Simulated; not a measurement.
# Au2, a composed functional: a self-consistent calculation at fixed positions

Program: an electronic-structure code (development build), plane waves with its own PAW datasets. The system is an isolated atom, molecule or cluster in a periodic box.

## Input

Lengths are in Å, energies in eV and positions fractional. Keys for the starting density, mixing and convergence are left out.

```yaml
crystal:
  lattice:
    - [12.875549, 0.0, 0.0]
    - [0.0, 13.154179, 0.0]
    - [0.0, 0.0, 10.628649]
  atoms:
    - { symbol: Au, position: [0.734213, 0.236898, 0.710809] }
    - { symbol: Au, position: [0.887224, 0.114774, 0.658231] }
kpoints:
  mp_grid: { grid: [1, 1, 1], shift: [0.0, 0.0, 0.0] }
magnetization:
  spin_polarized: false
scf:
  occupations: { method: fermi_dirac, width: 0.0379 }
  lower_state_search: "off"
hamiltonian:
  pseudopotentials: { kind: paw }
  xc: { exchange: pbe, correlation: pbe }
basis:
  ecutwfc: 420
```

## Result

- Free energy: -26294.8713 eV per cell, -13147.4357 eV per atom (its zero depends on the PAW datasets)
- Energy extrapolated to zero smearing: -26294.8713 eV per cell
- Valence electrons: 38
- k-points at the start of the run: 1
- Spin: not polarised

Electrons near each atom are the smooth valence density's integral over a sphere (radii in Å: Au 1.40). The spheres may overlap, only waves up to 11 Å⁻¹ are summed, and the values aren't ionic charges.

| Atom | Electrons |
|---|---|
| Au 1 | 17.64 |
| Au 2 | 17.64 |

Long-wave Fourier components of the smooth valence density, as its integral over the cell times exp(-iG·r), in electrons:

| h k l | d, Å | Re | Im |
|---|---|---|---|
| 0 1 0 | 13.154 | 15.4 | -30.6 |
| 1 0 0 | 12.876 | 12.2 | 30.4 |
| 0 0 1 | 10.629 | -14.4 | 32.9 |
| 1 1 0 | 9.201 | 35.6 | 3.01 |
| 1 -1 0 | 9.201 | -15.6 | 17.6 |
| 0 1 1 | 8.267 | 19.4 | 23.3 |
| 0 1 -1 | 8.267 | -34.5 | -1.88 |
| 1 0 1 | 8.197 | -33.6 | -1.01 |
| 1 0 -1 | 8.197 | 19.9 | -20.2 |
| 1 1 1 | 6.957 | -16.3 | 30.2 |
| 1 1 -1 | 6.957 | -10.7 | -31.5 |
| 1 -1 1 | 6.957 | -11.2 | -24.0 |
| 1 -1 -1 | 6.957 | 17.1 | 5.52 |
| 0 2 0 | 6.577 | -14.7 | -19.8 |

This state isn't known to be the ground state.
